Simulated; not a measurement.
# Mn2Cl7Cs3, a composed functional: a self-consistent calculation at fixed positions

Program: an electronic-structure code (development build), plane waves with its own PAW datasets. The cell is a known structure type with other elements put in, then strained and with its atoms displaced. It was generated, and needn't be a real material.

## Input

Lengths are in Å, energies in eV and positions fractional. Keys for the starting density, mixing and convergence are left out.

```yaml
crystal:
  lattice:
    - [0.031055, 5.133429, -0.011092]
    - [5.209313, 0.031055, 0.003106]
    - [2.612205, 2.610737, -13.49401]
  atoms:
    - { symbol: Mn, position: [0.441322, 0.410769, 0.203559] }
    - { symbol: Mn, position: [0.6052, 0.55851, 0.807398] }
    - { symbol: Cl, position: [0.61675, 0.077692, 0.794366] }
    - { symbol: Cl, position: [0.082513, 0.581176, 0.813893] }
    - { symbol: Cl, position: [0.367959, 0.875558, 0.199031] }
    - { symbol: Cl, position: [0.879741, 0.373654, 0.201293] }
    - { symbol: Cl, position: [0.306995, 0.26865, 0.423837] }
    - { symbol: Cl, position: [0.7154, 0.735161, 0.583728] }
    - { symbol: Cl, position: [0.482277, 0.49033, 0.005352] }
    - { symbol: Cs, position: [0.98613, 0.993175, 0.019055] }
    - { symbol: Cs, position: [0.201662, 0.191024, 0.638103] }
    - { symbol: Cs, position: [0.766976, 0.802438, 0.365216] }
kpoints:
  mp_grid: { grid: [4, 4, 2], shift: [0.5, 0.5, 0.0] }
magnetization:
  spin_polarized: false
scf:
  occupations: { method: gaussian, width: 0.1887 }
  lower_state_search: "off"
hamiltonian:
  pseudopotentials: { kind: paw }
  xc: { exchange: r2scan, correlation: pbe }
basis:
  ecutwfc: 500
```

## Result

- Free energy: -32462.7403 eV per cell, -2705.2284 eV per atom (its zero depends on the PAW datasets)
- Energy extrapolated to zero smearing: -32462.5785 eV per cell
- Valence electrons: 106
- k-points at the start of the run: 16
- Spin: not polarised

Electrons near each atom are the smooth valence density's integral over a sphere (radii in Å: Mn 1.40, Cl 1.28, Cs 1.40). The spheres may overlap, only waves up to 11 Å⁻¹ are summed, and the values aren't ionic charges.

| Atom | Electrons |
|---|---|
| Mn 1 | 13.90 |
| Mn 2 | 13.72 |
| Cl 3 | 6.24 |
| Cl 4 | 6.24 |
| Cl 5 | 6.25 |
| Cl 6 | 6.30 |
| Cl 7 | 6.22 |
| Cl 8 | 6.22 |
| Cl 9 | 6.22 |
| Cs 10 | 6.69 |
| Cs 11 | 6.73 |
| Cs 12 | 6.72 |

Long-wave Fourier components of the smooth valence density, as its integral over the cell times exp(-iG·r), in electrons:

| h k l | d, Å | Re | Im |
|---|---|---|---|
| 0 0 1 | 13.490 | 10.2 | -1.26 |
| 0 0 2 | 6.745 | -23.4 | -0.40 |
| 0 1 0 | 5.116 | -19.4 | -2.11 |
| 0 1 1 | 5.113 | -16.9 | -0.87 |
| 1 0 1 | 5.047 | -14.2 | 3.70 |
| 1 0 0 | 5.039 | -21.5 | 4.31 |
| 0 1 -1 | 4.510 | -1.02 | 0.67 |
| 0 1 2 | 4.505 | 7.42 | -1.73 |
| 0 0 3 | 4.497 | -18.9 | 0.28 |
| 1 0 2 | 4.466 | 5.43 | -4.58 |
| 1 0 -1 | 4.450 | 4.75 | -1.96 |
| 0 1 -2 | 3.750 | 20.8 | 5.50 |
| 0 1 3 | 3.745 | 20.0 | -2.57 |
| 1 0 3 | 3.727 | 19.0 | -4.12 |

This state isn't known to be the ground state.
